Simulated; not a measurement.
# Sr2H8Ge2, PBE with spin-orbit coupling: a self-consistent calculation at fixed positions

Program: an electronic-structure code (development build), plane waves with its own PAW datasets. The cell is a known structure type with other elements put in, at an estimated volume. It was generated, and needn't be a real material.

## Input

Lengths are in Å, energies in eV and positions fractional. Keys for the starting density, mixing and convergence are left out.

```yaml
crystal:
  lattice:
    - [4.768897, 0.0, 0.0]
    - [0.0, 4.768897, 0.0]
    - [0.0, 0.0, 6.690365]
  atoms:
    - { symbol: Sr, position: [0.75, 0.25, 0.25] }
    - { symbol: Sr, position: [0.25, 0.75, 0.75] }
    - { symbol: H, position: [0.25, 0.54, 0.144] }
    - { symbol: H, position: [0.96, 0.25, 0.644] }
    - { symbol: H, position: [0.25, 0.96, 0.144] }
    - { symbol: H, position: [0.54, 0.25, 0.644] }
    - { symbol: H, position: [0.75, 0.46, 0.856] }
    - { symbol: H, position: [0.46, 0.75, 0.356] }
    - { symbol: H, position: [0.75, 0.04, 0.856] }
    - { symbol: H, position: [0.04, 0.75, 0.356] }
    - { symbol: Ge, position: [0.75, 0.25, 0.75] }
    - { symbol: Ge, position: [0.25, 0.75, 0.25] }
kpoints:
  mp_grid: { grid: [4, 4, 3], shift: [0.0, 0.0, 0.5] }
magnetization:
  noncollinear: true
  spin_orbit: true
scf:
  occupations: { method: cold, width: 0.0118 }
hamiltonian:
  pseudopotentials: { kind: paw_fr }
  xc: pbe
basis:
  ecutwfc: 420
```

## Result

- Free energy: -15791.4208 eV per cell, -1315.9517 eV per atom (its zero depends on the PAW datasets)
- Energy extrapolated to zero smearing: -15791.4205 eV per cell
- Valence electrons: 56
- k-points at the start of the run: 12
- Spin: spinor wavefunctions, with every site's spin moment under 0.01 μB

Electrons near each atom are the smooth valence density's integral over a sphere (radii in Å: Sr 1.40, H 0.66, Ge 1.40). The spheres may overlap, only waves up to 11 Å⁻¹ are summed, and the values aren't ionic charges.

| Atom | Electrons |
|---|---|
| Sr 1 | 8.03 |
| Sr 2 | 8.03 |
| H 3 | 0.95 |
| H 4 | 0.95 |
| H 5 | 0.95 |
| H 6 | 0.95 |
| H 7 | 0.95 |
| H 8 | 0.95 |
| H 9 | 0.95 |
| H 10 | 0.95 |
| Ge 11 | 15.02 |
| Ge 12 | 15.02 |

Long-wave Fourier components of the smooth valence density, as its integral over the cell times exp(-iG·r), in electrons:

| h k l | d, Å | Re | Im |
|---|---|---|---|
| 0 1 1 | 3.883 | 13.2 | 0.00 |
| 0 1 -1 | 3.883 | -13.2 | 0.00 |
| 1 0 1 | 3.883 | -13.2 | 0.00 |
| 1 0 -1 | 3.883 | 13.2 | 0.00 |
| 1 1 0 | 3.372 | 32.3 | 0.00 |
| 1 -1 0 | 3.372 | -32.3 | 0.00 |
| 0 0 2 | 3.345 | -32.2 | 0.00 |
| 0 1 2 | 2.739 | -1.81 | 0.00 |
| 0 1 -2 | 2.739 | 1.81 | 0.00 |
| 1 0 2 | 2.739 | -1.81 | 0.00 |
| 1 0 -2 | 2.739 | 1.81 | 0.00 |
| 0 2 0 | 2.384 | -23.9 | 0.00 |
| 2 0 0 | 2.384 | -23.9 | 0.00 |
| 1 1 2 | 2.375 | -23.8 | 0.00 |

A later search on this cell and these settings reached a state 1.8 meV per atom lower, so the state above isn't the ground state.
